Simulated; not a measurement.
# AsAg, a composed functional: a self-consistent calculation at fixed positions

Program: an electronic-structure code (development build), plane waves with its own PAW datasets. The cell is a known structure type with other elements put in, then strained and with its atoms displaced. It was generated, and needn't be a real material.

## Input

Lengths are in Å, energies in eV and positions fractional. Keys for the starting density, mixing and convergence are left out.

```yaml
crystal:
  lattice:
    - [3.529856, 0.020331, 0.00157]
    - [0.020331, 3.689877, 0.070354]
    - [0.00157, 0.070354, 3.517182]
  atoms:
    - { symbol: As, position: [0.486477, 0.514976, 0.477503] }
    - { symbol: Ag, position: [0.009583, 0.0102, 0.989034] }
kpoints:
  mp_grid: { grid: [5, 5, 5], shift: [0.5, 0.0, 0.0] }
magnetization:
  spin_polarized: false
scf:
  occupations: { method: fermi_dirac }
  lower_state_search: "off"
hamiltonian:
  pseudopotentials: { kind: paw }
  xc: { exchange: r2scan, correlation: pbe }
basis:
  ecutwfc: 500
```

## Result

- Free energy: -12466.4233 eV per cell, -6233.2117 eV per atom (its zero depends on the PAW datasets)
- Energy extrapolated to zero smearing: -12466.4066 eV per cell
- Valence electrons: 34
- k-points at the start of the run: 63
- Spin: not polarised

Electrons near each atom are the smooth valence density's integral over a sphere (radii in Å: As 1.40, Ag 1.40). The spheres may overlap, only waves up to 11 Å⁻¹ are summed, and the values aren't ionic charges.

| Atom | Electrons |
|---|---|
| As 1 | 13.65 |
| Ag 2 | 17.84 |

Long-wave Fourier components of the smooth valence density, as its integral over the cell times exp(-iG·r), in electrons:

| h k l | d, Å | Re | Im |
|---|---|---|---|
| 0 1 0 | 3.688 | 3.10 | 0.14 |
| 1 0 0 | 3.530 | 2.99 | -1.79 |
| 0 0 1 | 3.515 | 3.07 | -0.59 |
| 0 1 1 | 2.595 | 20.2 | 0.48 |
| 1 1 0 | 2.564 | 19.9 | -1.47 |
| 1 -1 0 | 2.536 | 19.7 | 1.60 |
| 0 1 -1 | 2.496 | 19.2 | -3.46 |
| 1 0 1 | 2.491 | 19.3 | 2.03 |
| 1 0 -1 | 2.490 | 19.4 | -1.89 |
| 1 1 1 | 2.099 | 1.58 | -1.48 |
| 1 -1 -1 | 2.083 | 1.49 | -0.85 |
| 1 1 -1 | 2.045 | 1.35 | -0.58 |
| 1 -1 1 | 2.031 | 1.75 | -1.64 |
| 0 2 0 | 1.844 | 13.9 | -2.18 |

This state isn't known to be the ground state.
